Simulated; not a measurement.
# Rb3Cl6I, r2SCAN: a self-consistent calculation at fixed positions

Program: an electronic-structure code (development build), plane waves with its own PAW datasets. The cell is a known structure type with other elements put in, at an estimated volume. It was generated, and needn't be a real material.

## Input

Lengths are in Å, energies in eV and positions fractional. Keys for the starting density, mixing and convergence are left out.

```yaml
crystal:
  lattice:
    - [0.0, 5.458111, 5.458111]
    - [5.458111, 0.0, 5.458111]
    - [5.458111, 5.458111, 0.0]
  atoms:
    - { symbol: Rb, position: [0.25, 0.25, 0.25] }
    - { symbol: Rb, position: [0.75, 0.75, 0.75] }
    - { symbol: Rb, position: [0.5, 0.5, 0.5] }
    - { symbol: Cl, position: [0.2299, 0.7701, 0.7701] }
    - { symbol: Cl, position: [0.7701, 0.2299, 0.7701] }
    - { symbol: Cl, position: [0.7701, 0.2299, 0.2299] }
    - { symbol: Cl, position: [0.2299, 0.7701, 0.2299] }
    - { symbol: Cl, position: [0.7701, 0.7701, 0.2299] }
    - { symbol: Cl, position: [0.2299, 0.2299, 0.7701] }
    - { symbol: I, position: [0.0, 0.0, 0.0] }
kpoints:
  mp_grid: { grid: [3, 3, 3], shift: [0.0, 0.0, 0.0] }
magnetization:
  spin_polarized: false
scf:
  occupations: { method: fermi_dirac }
  lower_state_search: "off"
hamiltonian:
  pseudopotentials: { kind: paw }
  xc: r2scan
basis:
  ecutwfc: 500
```

## Result

- Free energy: -23873.3810 eV per cell, -2387.3381 eV per atom (its zero depends on the PAW datasets)
- Energy extrapolated to zero smearing: -23873.2394 eV per cell
- Valence electrons: 86
- k-points at the start of the run: 4
- Spin: not polarised

Electrons near each atom are the smooth valence density's integral over a sphere (radii in Å: Rb 1.40, Cl 1.28, I 1.40). The spheres may overlap, only waves up to 11 Å⁻¹ are summed, and the values aren't ionic charges.

| Atom | Electrons |
|---|---|
| Rb 1 | 7.42 |
| Rb 2 | 7.42 |
| Rb 3 | 7.55 |
| Cl 4 | 6.25 |
| Cl 5 | 6.25 |
| Cl 6 | 6.25 |
| Cl 7 | 6.25 |
| Cl 8 | 6.25 |
| Cl 9 | 6.25 |
| I 10 | 15.10 |

Long-wave Fourier components of the smooth valence density, as its integral over the cell times exp(-iG·r), in electrons:

| h k l | d, Å | Re | Im |
|---|---|---|---|
| 0 0 1 | 6.303 | 11.9 | 0.00 |
| 0 1 0 | 6.303 | 11.9 | 0.00 |
| 1 0 0 | 6.303 | 11.9 | 0.00 |
| 1 1 1 | 6.303 | 11.9 | 0.00 |
| 0 1 1 | 5.458 | 19.3 | 0.00 |
| 1 0 1 | 5.458 | 19.3 | 0.00 |
| 1 1 0 | 5.458 | 19.3 | 0.00 |
| 0 1 -1 | 3.860 | 19.3 | 0.00 |
| 1 0 -1 | 3.860 | 19.3 | 0.00 |
| 1 1 2 | 3.860 | 19.3 | 0.00 |
| 1 -1 0 | 3.860 | 19.3 | 0.00 |
| 1 2 1 | 3.860 | 19.3 | 0.00 |
| 2 1 1 | 3.860 | 19.3 | 0.00 |
| 0 1 2 | 3.291 | 5.07 | 0.00 |

This state isn't known to be the ground state.
